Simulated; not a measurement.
# B2Ti2, PBE: a self-consistent calculation at fixed positions

Program: an electronic-structure code (development build), plane waves with its own PAW datasets. The cell is a known structure type with other elements put in, at an estimated volume. It was generated, and needn't be a real material.

## Input

Lengths are in Å, energies in eV and positions fractional. Keys for the starting density, mixing and convergence are left out.

```yaml
crystal:
  lattice:
    - [3.12001615, 0.0, 0.0]
    - [1.56000857, -4.11137643, 0.0]
    - [0.0, 0.0, -2.99924144]
  atoms:
    - { symbol: B, position: [0.44, 0.12, 0.75] }
    - { symbol: B, position: [0.56, 0.88, 0.25] }
    - { symbol: Ti, position: [0.146, 0.708, 0.75], spin: 1.0 }
    - { symbol: Ti, position: [0.854, 0.292, 0.25], spin: -1.0 }
kpoints:
  mp_grid: { grid: [6, 5, 6], shift: [0.0, 0.5, 0.5] }
magnetization:
  spin_polarized: true
scf:
  occupations: { method: methfessel_paxton, width: 0.0833 }
hamiltonian:
  pseudopotentials: { kind: paw }
  xc: pbe
basis:
  ecutwfc: 420
```

## Result

- Free energy: -5314.1875 eV per cell, -1328.5469 eV per atom (its zero depends on the PAW datasets)
- Energy extrapolated to zero smearing: -5314.1874 eV per cell
- Valence electrons: 30
- k-points at the start of the run: 48
- Spin: collinear, with every site's spin moment under 0.01 μB

Electrons near each atom are the smooth valence density's integral over a sphere (radii in Å: B 1.15, Ti 1.40). The spheres may overlap, only waves up to 11 Å⁻¹ are summed, and the values aren't ionic charges.

| Atom | Electrons |
|---|---|
| B 1 | 3.37 |
| B 2 | 3.37 |
| Ti 3 | 11.56 |
| Ti 4 | 11.56 |

Long-wave Fourier components of the smooth valence density, as the integral over the cell of the density times exp(-iG·r), in electrons:

| h k l | d, Å | Re | Im |
|---|---|---|---|
| 0 1 0 | 4.111 | -1.76 | 0.00 |
| 1 0 0 | 2.917 | 6.17 | 0.00 |
| 1 1 0 | 2.917 | 6.17 | 0.00 |
| 0 1 1 | 2.423 | -10.2 | 0.00 |
| 0 1 -1 | 2.423 | 10.2 | 0.00 |
| 1 0 1 | 2.091 | 8.51 | 0.00 |
| 1 0 -1 | 2.091 | -8.51 | 0.00 |
| 1 1 1 | 2.091 | -8.51 | 0.00 |
| 1 1 -1 | 2.091 | 8.51 | 0.00 |
| 1 2 0 | 2.059 | -9.66 | 0.00 |
| 1 -1 0 | 2.059 | -9.66 | 0.00 |
| 0 2 0 | 2.056 | -8.55 | 0.00 |
| 1 2 1 | 1.698 | -3.27 | 0.00 |
| 1 2 -1 | 1.698 | 3.27 | 0.00 |

This state isn't known to be the ground state.
